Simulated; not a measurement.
# Rh2Nb, PBE +U: a self-consistent calculation at fixed positions

Program: an electronic-structure code (development build), plane waves with its own PAW datasets. The cell is a crystal's, with a point defect. It was generated, and needn't be a real material.

## Input

Lengths are in Å, energies in eV and positions fractional. Keys for the starting density, mixing and convergence are left out.

```yaml
crystal:
  lattice:
    - [3.818229, -0.005277, 0.116146]
    - [-0.005277, 3.876063, 0.073813]
    - [0.116146, 0.073813, 3.8872]
  atoms:
    - { symbol: Rh, position: [0.521933, 0.998215, 0.46492], spin: 1, spin_axis: [0.57633, 0.76694, 0.28222] }
    - { symbol: Rh, position: [0.513839, 0.506269, 0.9338], spin: 1, spin_axis: [-0.37253, -0.3081, 0.87538] }
    - { symbol: Nb, position: [0.976197, 0.96815, 0.9823], spin: 1, spin_axis: [0.63378, 0.54584, -0.54807] }
kpoints:
  mp_grid: { grid: [5, 5, 5], shift: [0.5, 0.5, 0.5] }
magnetization:
  noncollinear: true
  spin_orbit: false
scf:
  occupations: { method: fermi_dirac }
hamiltonian:
  pseudopotentials: { kind: paw }
  xc: pbe
  hubbard:
    sites: [{ species: Nb, l: d, u_eff: 2.62 }]
    projectors: all-electron-ortho-atomic
basis:
  ecutwfc: 420
```

## Result

- Free energy: -17354.4548 eV per cell, -5784.8183 eV per atom (its zero depends on the PAW datasets)
- Energy extrapolated to zero smearing: -17354.4179 eV per cell
- Valence electrons: 47
- k-points at the start of the run: 125
- Spin: spinor wavefunctions, with every site's spin moment under 0.01 μB

Electrons near each atom are the smooth valence density's integral over a sphere (radii in Å: Rh 1.40, Nb 1.40). The spheres may overlap, only waves up to 11 Å⁻¹ are summed, and the values aren't ionic charges.

| Atom | Electrons |
|---|---|
| Rh 1 | 16.35 |
| Rh 2 | 16.34 |
| Nb 3 | 11.27 |

Eigenvalues of the Hubbard occupation matrices (spin and orbital together):

- Nb 3 4d: 0.28 0.28 0.29 0.29 0.42 0.42 0.48 0.48 0.50 0.50

Long-wave Fourier components of the smooth valence density, as its integral over the cell times exp(-iG·r), in electrons:

| h k l | d, Å | Re | Im |
|---|---|---|---|
| 0 0 1 | 3.880 | 7.59 | 3.27 |
| 0 1 0 | 3.874 | 8.24 | 2.35 |
| 1 0 0 | 3.813 | -16.8 | 4.14 |
| 1 0 1 | 2.805 | 6.40 | -0.80 |
| 0 1 1 | 2.795 | -13.2 | -4.06 |
| 1 -1 0 | 2.724 | 5.98 | 0.76 |
| 1 1 0 | 2.712 | 5.50 | 2.06 |
| 0 1 -1 | 2.691 | -12.2 | 6.81 |
| 1 0 -1 | 2.641 | 6.23 | 1.50 |
| 1 1 1 | 2.299 | 20.0 | 5.15 |
| 1 -1 1 | 2.246 | 19.7 | 3.63 |
| 1 -1 -1 | 2.212 | 18.4 | -6.96 |
| 1 1 -1 | 2.153 | 17.4 | -5.37 |
| 0 0 2 | 1.940 | 13.6 | 8.23 |

This state isn't known to be the ground state.
